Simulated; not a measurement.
# Br3Be2, Hartree-Fock: a self-consistent calculation at fixed positions

Program: an electronic-structure code (development build), plane waves with its own PAW datasets. The cell is a crystal's, with a point defect. It was generated, and needn't be a real material.

## Input

Lengths are in Å, energies in eV and positions fractional. Keys for the starting density, mixing and convergence are left out.

```yaml
crystal:
  lattice:
    - [-0.093951, 0.057719, 5.637604]
    - [5.635285, 0.006308, -0.094392]
    - [2.870511, 5.290597, -2.811824]
  atoms:
    - { symbol: Br, position: [0.090414, 0.116373, 0.224829] }
    - { symbol: Br, position: [0.904297, 0.901137, 0.757864] }
    - { symbol: Br, position: [0.389175, 0.342485, 0.786767] }
    - { symbol: Be, position: [0.255932, 0.029246, 0.998236] }
    - { symbol: Be, position: [0.732274, 0.027748, 0.000689] }
kpoints:
  mp_grid: { grid: [2, 2, 2], shift: [0, 0, 0] }
magnetization:
  spin_polarized: false
scf:
  occupations: { method: fermi_dirac }
hamiltonian:
  pseudopotentials: { kind: paw }
  xc: hf
basis:
  ecutwfc: 420
```

## Result

The hybrid ran on the mesh above. Its free energy and density were then corrected to a 4×4×4 mesh, by adding the change that a PBE run showed between the two meshes.

- Free energy: -8413.9800 eV per cell, -1682.7960 eV per atom (its zero depends on the PAW datasets)
- Valence electrons: 25
- k-points at the start of the run: 8
- Spin: not polarised

Electrons near each atom are the smooth valence density's integral over a sphere (radii in Å: Br 1.40, Be 1.31). The spheres may overlap, only waves up to 11 Å⁻¹ are summed, and the values aren't ionic charges.

| Atom | Electrons |
|---|---|
| Br 1 | 6.19 |
| Br 2 | 6.12 |
| Br 3 | 6.25 |
| Be 4 | 1.80 |
| Be 5 | 1.70 |

Long-wave Fourier components of the smooth valence density, as its integral over the cell times exp(-iG·r), in electrons:

| h k l | d, Å | Re | Im |
|---|---|---|---|
| 0 0 1 | 5.316 | 4.65 | 5.18 |
| 1 0 0 | 5.021 | 4.45 | -3.09 |
| 0 1 1 | 4.983 | 0.07 | -3.96 |
| 0 1 0 | 4.972 | 7.23 | -5.00 |
| 1 0 -1 | 4.937 | 2.15 | 2.70 |
| 1 -1 -1 | 4.052 | -0.32 | -4.35 |
| 1 1 0 | 3.919 | 1.94 | 4.03 |
| 1 -1 0 | 3.242 | 9.52 | -0.57 |
| 1 -1 -2 | 3.203 | -9.75 | -0.34 |
| 1 1 1 | 3.179 | -9.01 | 0.25 |
| 1 1 -1 | 3.130 | 8.76 | 0.55 |
| 1 0 1 | 3.028 | -1.36 | -2.82 |
| 0 1 2 | 3.003 | -2.00 | 0.92 |
| 0 1 -1 | 2.996 | 1.99 | 0.26 |

This state isn't known to be the ground state.
